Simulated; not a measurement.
# C4O4Tb2, r2SCAN: a self-consistent calculation at fixed positions

Program: an electronic-structure code (development build), plane waves with its own PAW datasets. The cell is a known structure type with other elements put in, then strained and with its atoms displaced. It was generated, and needn't be a real material.

## Input

Lengths are in Å, energies in eV and positions fractional. Keys for the starting density, mixing and convergence are left out.

```yaml
crystal:
  lattice:
    - [5.60732, -0.083731, 0.072078]
    - [-0.083731, 5.588073, 0.037754]
    - [0.048305, 0.025302, 3.590065]
  atoms:
    - { symbol: C, position: [0.188436, 0.677094, 0.455952] }
    - { symbol: C, position: [0.319474, 0.139297, 0.548914] }
    - { symbol: C, position: [0.837538, 0.34266, 0.532368] }
    - { symbol: C, position: [0.679739, 0.806913, 0.53829] }
    - { symbol: O, position: [0.355481, 0.881705, 0.498682] }
    - { symbol: O, position: [0.140192, 0.356581, 0.543234] }
    - { symbol: O, position: [0.66519, 0.168712, 0.452522] }
    - { symbol: O, position: [0.853858, 0.615494, 0.535791] }
    - { symbol: Tb, position: [0.999688, 0.967149, 0.974131] }
    - { symbol: Tb, position: [0.48666, 0.50466, 0.016185] }
kpoints:
  mp_grid: { grid: [3, 3, 5], shift: [0.5, 0.5, 0.5] }
magnetization:
  spin_polarized: false
scf:
  occupations: { method: gaussian, width: 0.0826 }
  lower_state_search: standard
hamiltonian:
  pseudopotentials: { kind: paw }
  xc: r2scan
basis:
  ecutwfc: 500
```

## Result

- Free energy: -23164.4377 eV per cell, -2316.4438 eV per atom (its zero depends on the PAW datasets)
- Energy extrapolated to zero smearing: -23164.4368 eV per cell
- Valence electrons: 78
- k-points at the start of the run: 23
- Spin: not polarised

Electrons near each atom are the smooth valence density's integral over a sphere (radii in Å: C 1.06, O 0.95, Tb 1.40). The spheres may overlap, only waves up to 11 Å⁻¹ are summed, and the values aren't ionic charges.

| Atom | Electrons |
|---|---|
| C 1 | 3.96 |
| C 2 | 4.01 |
| C 3 | 4.30 |
| C 4 | 3.91 |
| O 5 | 5.85 |
| O 6 | 5.66 |
| O 7 | 5.77 |
| O 8 | 5.84 |
| Tb 9 | 16.88 |
| Tb 10 | 16.85 |

Long-wave Fourier components of the smooth valence density, as its integral over the cell times exp(-iG·r), in electrons:

| h k l | d, Å | Re | Im |
|---|---|---|---|
| 1 0 0 | 5.604 | 0.77 | -1.10 |
| 0 1 0 | 5.586 | -1.03 | 2.93 |
| 1 -1 0 | 4.017 | 16.6 | -2.53 |
| 1 1 0 | 3.898 | 17.7 | 0.88 |
| 0 0 1 | 3.589 | -2.73 | 3.04 |
| 1 0 1 | 3.059 | -0.43 | 3.44 |
| 0 1 1 | 3.039 | 0.23 | 4.93 |
| 0 1 -1 | 3.000 | 0.25 | 1.55 |
| 1 0 -1 | 2.986 | -0.73 | -5.64 |
| 2 0 0 | 2.802 | 11.9 | 2.29 |
| 0 2 0 | 2.793 | 14.5 | 3.70 |
| 1 -1 1 | 2.688 | 29.6 | 3.00 |
| 1 1 1 | 2.679 | 29.8 | 1.66 |
| 1 -1 -1 | 2.665 | 28.1 | -2.92 |

This state isn't known to be the ground state.
